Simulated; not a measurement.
# Os2B4CeIn3, r2SCAN: a self-consistent calculation at fixed positions

Program: an electronic-structure code (development build), plane waves with its own PAW datasets. The cell is a stack of two films. It was generated, and needn't be a real material.

## Input

Lengths are in Å, energies in eV and positions fractional. Keys for the starting density, mixing and convergence are left out.

```yaml
crystal:
  lattice:
    - [4.758409, 0.008713, -0.053045]
    - [-0.008148, -4.378752, 0.086875]
    - [-0.095524, -0.167295, 8.457726]
  atoms:
    - { symbol: Os, position: [0.587821, 0.034994, 0.233292] }
    - { symbol: Os, position: [0.095002, 0.735095, 0.080539] }
    - { symbol: B, position: [0.40645, 0.513859, 0.240284] }
    - { symbol: B, position: [0.786195, 0.525939, 0.241505] }
    - { symbol: B, position: [0.901675, 0.25495, 0.075513] }
    - { symbol: B, position: [0.305261, 0.238326, 0.082142] }
    - { symbol: Ce, position: [0.287486, 0.146434, 0.82383] }
    - { symbol: In, position: [0.786787, 0.647312, 0.817156] }
    - { symbol: In, position: [0.792211, 0.140851, 0.524061] }
    - { symbol: In, position: [0.293823, 0.654565, 0.527496] }
kpoints:
  mp_grid: { grid: [4, 4, 2], shift: [0.0, 0.5, 0.5] }
magnetization:
  spin_polarized: false
scf:
  occupations: { method: fermi_dirac }
  lower_state_search: standard
hamiltonian:
  pseudopotentials: { kind: paw }
  xc: r2scan
basis:
  ecutwfc: 500
```

## Result

- Free energy: -46844.4137 eV per cell, -4684.4414 eV per atom (its zero depends on the PAW datasets)
- Energy extrapolated to zero smearing: -46844.2857 eV per cell
- Valence electrons: 95
- k-points at the start of the run: 16
- Spin: not polarised

Electrons near each atom are the smooth valence density's integral over a sphere (radii in Å: Os 1.40, B 1.15, Ce 1.40, In 1.40). The spheres may overlap, only waves up to 11 Å⁻¹ are summed, and the values aren't ionic charges.

| Atom | Electrons |
|---|---|
| Os 1 | 15.03 |
| Os 2 | 14.98 |
| B 3 | 2.94 |
| B 4 | 2.81 |
| B 5 | 2.79 |
| B 6 | 3.25 |
| Ce 7 | 9.51 |
| In 8 | 11.56 |
| In 9 | 11.47 |
| In 10 | 11.41 |

Long-wave Fourier components of the smooth valence density, as its integral over the cell times exp(-iG·r), in electrons:

| h k l | d, Å | Re | Im |
|---|---|---|---|
| 0 0 1 | 8.451 | 5.58 | -5.76 |
| 1 0 0 | 4.758 | -0.22 | 1.82 |
| 0 1 0 | 4.376 | 5.97 | 8.24 |
| 0 0 2 | 4.226 | 0.50 | -9.54 |
| 1 0 -1 | 4.186 | 7.29 | -11.6 |
| 1 0 1 | 4.107 | 9.47 | 1.46 |
| 0 1 1 | 3.950 | -1.70 | -1.78 |
| 0 1 -1 | 3.825 | -0.40 | 14.9 |
| 1 -1 0 | 3.226 | -15.2 | -1.76 |
| 1 1 0 | 3.216 | 0.79 | 14.5 |
| 1 0 -2 | 3.195 | 19.1 | -6.01 |
| 1 0 2 | 3.125 | 6.64 | -15.5 |
| 0 1 2 | 3.102 | -0.66 | 1.46 |
| 1 -1 -1 | 3.059 | 1.13 | -37.5 |

This state isn't known to be the ground state.
